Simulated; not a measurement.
# Cu4Sn2Se6, PBE: a self-consistent calculation at fixed positions

Program: an electronic-structure code (development build), plane waves with its own PAW datasets. The cell is a known structure type with other elements put in, then strained and with its atoms displaced. It was generated, and needn't be a real material.

## Input

Lengths are in Å, energies in eV and positions fractional. Keys for the starting density, mixing and convergence are left out.

```yaml
crystal:
  lattice:
    - [3.428616, 6.318978, -0.245825]
    - [3.352117, -6.274796, 0.054097]
    - [2.446508, 0.178073, -6.418179]
  atoms:
    - { symbol: Cu, position: [0.087561, 0.930101, 0.970458] }
    - { symbol: Cu, position: [0.929483, 0.0838, 0.463731] }
    - { symbol: Cu, position: [0.767299, 0.262953, 0.954045] }
    - { symbol: Cu, position: [0.255518, 0.748979, 0.464926] }
    - { symbol: Sn, position: [0.427826, 0.598966, 0.958313] }
    - { symbol: Sn, position: [0.593866, 0.43645, 0.459613] }
    - { symbol: Se, position: [0.820506, 0.986939, 0.866359] }
    - { symbol: Se, position: [0.009411, 0.832199, 0.349635] }
    - { symbol: Se, position: [0.648501, 0.117708, 0.32411] }
    - { symbol: Se, position: [0.105519, 0.64875, 0.827808] }
    - { symbol: Se, position: [0.454363, 0.280671, 0.862308] }
    - { symbol: Se, position: [0.284285, 0.456274, 0.368899] }
kpoints:
  mp_grid: { grid: [3, 3, 3], shift: [0.5, 0.0, 0.5] }
magnetization:
  spin_polarized: false
scf:
  occupations: { method: fermi_dirac }
  lower_state_search: "off"
hamiltonian:
  pseudopotentials: { kind: paw }
  xc: pbe
basis:
  ecutwfc: 420
```

## Result

- Free energy: -71365.7155 eV per cell, -5947.1430 eV per atom (its zero depends on the PAW datasets)
- Energy extrapolated to zero smearing: -71365.6639 eV per cell
- Valence electrons: 200
- k-points at the start of the run: 14
- Spin: not polarised

Electrons near each atom are the smooth valence density's integral over a sphere (radii in Å: Cu 1.40, Sn 1.40, Se 1.40). The spheres may overlap, only waves up to 11 Å⁻¹ are summed, and the values aren't ionic charges.

| Atom | Electrons |
|---|---|
| Cu 1 | 18.74 |
| Cu 2 | 18.63 |
| Cu 3 | 18.76 |
| Cu 4 | 18.75 |
| Sn 5 | 12.28 |
| Sn 6 | 12.29 |
| Se 7 | 15.20 |
| Se 8 | 15.16 |
| Se 9 | 15.07 |
| Se 10 | 15.14 |
| Se 11 | 15.23 |
| Se 12 | 15.23 |

Long-wave Fourier components of the smooth valence density, as its integral over the cell times exp(-iG·r), in electrons:

| h k l | d, Å | Re | Im |
|---|---|---|---|
| 0 0 1 | 6.341 | 0.85 | -0.18 |
| 1 -1 0 | 6.291 | -4.52 | -0.08 |
| 0 1 0 | 5.625 | 16.2 | -1.38 |
| 1 0 0 | 5.596 | 18.4 | -3.49 |
| 1 0 1 | 5.246 | -2.84 | 14.7 |
| 0 1 1 | 5.099 | 5.64 | -14.7 |
| 1 -1 1 | 4.579 | 5.75 | -14.6 |
| 1 -1 -1 | 4.360 | -5.88 | -12.5 |
| 0 1 -1 | 3.664 | 3.11 | -6.02 |
| 1 0 -1 | 3.597 | 1.21 | 10.7 |
| 1 -2 0 | 3.496 | -0.29 | 3.75 |
| 2 -1 0 | 3.475 | -5.46 | -6.59 |
| 2 -1 1 | 3.435 | -54.5 | -83.6 |
| 1 1 1 | 3.367 | -1.72 | -3.95 |

This state isn't known to be the ground state.
